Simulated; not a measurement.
# ErS2Tl, PBE: a self-consistent calculation at fixed positions

Program: an electronic-structure code (development build), plane waves with its own PAW datasets. The cell is strained, with displaced atoms. It was generated, and needn't be a real material.

## Input

Lengths are in Å, energies in eV and positions fractional. Keys for the starting density, mixing and convergence are left out.

```yaml
crystal:
  lattice:
    - [1.892584, 3.416359, -0.013416]
    - [-1.896662, 3.418713, -0.041001]
    - [0.053451, -2.337687, 7.477024]
  atoms:
    - { symbol: Er, position: [0.927458, 0.073557, 0.022594] }
    - { symbol: S, position: [0.300841, 0.221653, 0.78584] }
    - { symbol: S, position: [0.691563, 0.728115, 0.242481] }
    - { symbol: Tl, position: [0.429809, 0.519428, 0.52573] }
kpoints:
  mp_grid: { grid: [6, 6, 3], shift: [0.0, 0.0, 0.5] }
magnetization:
  spin_polarized: true
scf:
  occupations: { method: fermi_dirac }
hamiltonian:
  pseudopotentials: { kind: paw }
  xc: pbe
basis:
  ecutwfc: 420
```

## Result

- Free energy: -25340.2919 eV per cell, -6335.0730 eV per atom (its zero depends on the PAW datasets)
- Energy extrapolated to zero smearing: -25340.2481 eV per cell
- Valence electrons: 47
- k-points at the start of the run: 56
- Spin: collinear
- Total spin moment of the cell: about 2.8 μB

Electrons near each atom are the smooth valence density's integral over a sphere (radii in Å: Er 1.40, S 1.32, Tl 1.40). The spheres may overlap, only waves up to 11 Å⁻¹ are summed, and the values aren't ionic charges. The spin moments are the program's own, from other spheres that don't overlap.

| Atom | Electrons | Spin moment, μB |
|---|---|---|
| Er 1 | 19.93 | 2.71 |
| S 2 | 5.36 | 0.02 |
| S 3 | 5.37 | 0.01 |
| Tl 4 | 11.22 | 0.00 |

Long-wave Fourier components of the smooth valence density, as its integral over the cell times exp(-iG·r), in electrons:

| h k l | d, Å | Re | Im |
|---|---|---|---|
| 0 0 1 | 7.458 | 10.0 | -1.13 |
| 0 0 2 | 3.729 | 16.7 | -5.99 |
| 1 1 -1 | 3.386 | 9.64 | -1.17 |
| 1 0 0 | 3.279 | 4.70 | 3.46 |
| 0 1 0 | 3.270 | 6.19 | -5.87 |
| 1 1 0 | 3.254 | 16.7 | 1.20 |
| 0 1 -1 | 3.196 | 16.0 | -5.88 |
| 1 0 -1 | 3.172 | 12.7 | 12.0 |
| 1 1 -2 | 2.937 | 24.0 | 9.79 |
| 1 0 1 | 2.856 | 23.9 | 5.84 |
| 0 1 1 | 2.827 | 22.4 | -9.31 |
| 1 1 1 | 2.695 | 5.22 | -3.14 |
| 0 1 -2 | 2.690 | 5.98 | -4.06 |
| 1 0 -2 | 2.656 | 5.66 | 4.87 |

This state isn't known to be the ground state. An open f shell has many self-consistent states, and a run often ends in a higher one.
